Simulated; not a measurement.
# Rb, PBE: a self-consistent calculation at fixed positions

Program: an electronic-structure code (development build), plane waves with its own PAW datasets. The cell is a known structure type with other elements put in, then strained and with its atoms displaced. It was generated, and needn't be a real material.

## Input

Lengths are in Å, energies in eV and positions fractional. Keys for the starting density, mixing and convergence are left out.

```yaml
crystal:
  lattice:
    - [-2.887417, 2.891956, 2.888759]
    - [2.882786, -2.833498, 2.82567]
    - [2.876365, 2.822446, -2.830301]
  atoms:
    - { symbol: Rb, position: [0.013322, 0.024937, 0.067165] }
kpoints:
  mp_grid: { grid: [5, 5, 5], shift: [0.5, 0.5, 0.0] }
magnetization:
  spin_polarized: false
scf:
  occupations: { method: fermi_dirac }
  lower_state_search: "off"
hamiltonian:
  pseudopotentials: { kind: paw }
  xc: pbe
basis:
  ecutwfc: 420
```

## Result

- Free energy: -3267.3643 eV per cell, -3267.3643 eV per atom (its zero depends on the PAW datasets)
- Energy extrapolated to zero smearing: -3267.3488 eV per cell
- Valence electrons: 9
- k-points at the start of the run: 63
- Spin: not polarised

Electrons near each atom are the smooth valence density's integral over a sphere (radii in Å: Rb 1.40). The spheres may overlap, only waves up to 11 Å⁻¹ are summed, and the values aren't ionic charges.

| Atom | Electrons |
|---|---|
| Rb 1 | 7.43 |

Long-wave Fourier components of the smooth valence density, as its integral over the cell times exp(-iG·r), in electrons:

| h k l | d, Å | Re | Im |
|---|---|---|---|
| 1 0 0 | 4.082 | 5.58 | -0.47 |
| 1 -1 0 | 4.064 | 5.57 | 0.41 |
| 1 0 -1 | 4.059 | 5.26 | 1.85 |
| 0 1 0 | 4.053 | 5.50 | -0.87 |
| 0 0 1 | 4.048 | 5.08 | -2.28 |
| 0 1 -1 | 3.999 | 5.32 | 1.45 |
| 1 -1 -1 | 2.880 | 3.49 | 1.88 |
| 1 1 -1 | 2.857 | 3.86 | 0.71 |
| 1 -1 1 | 2.857 | 3.69 | -1.34 |
| 2 -1 -1 | 2.357 | 2.58 | 1.13 |
| 2 -1 0 | 2.355 | 2.82 | -0.03 |
| 2 0 -1 | 2.354 | 2.72 | 0.71 |
| 1 1 0 | 2.349 | 2.72 | -0.67 |
| 0 1 1 | 2.349 | 2.34 | -1.53 |

This state isn't known to be the ground state.
